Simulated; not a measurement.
# Cu2F4, PBE: a self-consistent calculation at fixed positions

Program: an electronic-structure code (development build), plane waves with its own PAW datasets. The cell is strained, with displaced atoms. It was generated, and needn't be a real material.

## Input

Lengths are in Å, energies in eV and positions fractional. Keys for the starting density, mixing and convergence are left out.

```yaml
crystal:
  lattice:
    - [3.44637, -0.015095, -0.014185]
    - [-0.020843, 4.679821, 0.047717]
    - [0.541228, 0.045488, 4.735093]
  atoms:
    - { symbol: Cu, position: [0.988369, 0.002034, 0.002876] }
    - { symbol: Cu, position: [0.474504, 0.52673, 0.509823] }
    - { symbol: F, position: [0.945907, 0.313284, 0.278482] }
    - { symbol: F, position: [0.553752, 0.800071, 0.191531] }
    - { symbol: F, position: [0.046731, 0.720183, 0.709073] }
    - { symbol: F, position: [0.476783, 0.212228, 0.787206] }
kpoints:
  mp_grid: { grid: [5, 4, 4], shift: [0.5, 0.0, 0.5] }
magnetization:
  spin_polarized: false
scf:
  occupations: { method: fermi_dirac }
  lower_state_search: "off"
hamiltonian:
  pseudopotentials: { kind: paw }
  xc: pbe
basis:
  ecutwfc: 420
```

## Result

- Free energy: -16481.3516 eV per cell, -2746.8919 eV per atom (its zero depends on the PAW datasets)
- Energy extrapolated to zero smearing: -16481.2744 eV per cell
- Valence electrons: 66
- k-points at the start of the run: 40
- Spin: not polarised

Electrons near each atom are the smooth valence density's integral over a sphere (radii in Å: Cu 1.40, F 0.96). The spheres may overlap, only waves up to 11 Å⁻¹ are summed, and the values aren't ionic charges.

| Atom | Electrons |
|---|---|
| Cu 1 | 18.57 |
| Cu 2 | 18.51 |
| F 3 | 6.65 |
| F 4 | 6.69 |
| F 5 | 6.68 |
| F 6 | 6.66 |

Long-wave Fourier components of the smooth valence density, as its integral over the cell times exp(-iG·r), in electrons:

| h k l | d, Å | Re | Im |
|---|---|---|---|
| 0 0 1 | 4.737 | 1.04 | 0.86 |
| 0 1 0 | 4.679 | 0.03 | 2.76 |
| 1 0 0 | 3.425 | -0.04 | 0.03 |
| 0 1 1 | 3.363 | 31.1 | -2.89 |
| 0 1 -1 | 3.296 | 31.5 | -2.13 |
| 1 0 1 | 2.933 | 28.8 | 2.26 |
| 1 -1 0 | 2.779 | 20.7 | 4.94 |
| 1 1 0 | 2.749 | 22.8 | 1.40 |
| 1 0 -1 | 2.642 | 16.5 | 5.17 |
| 1 1 1 | 2.488 | -18.9 | 2.53 |
| 1 -1 1 | 2.481 | 18.3 | -1.02 |
| 0 0 2 | 2.368 | 9.49 | -3.75 |
| 0 2 0 | 2.340 | 9.39 | -2.31 |
| 1 -1 -1 | 2.320 | -14.1 | -2.97 |

This state isn't known to be the ground state.
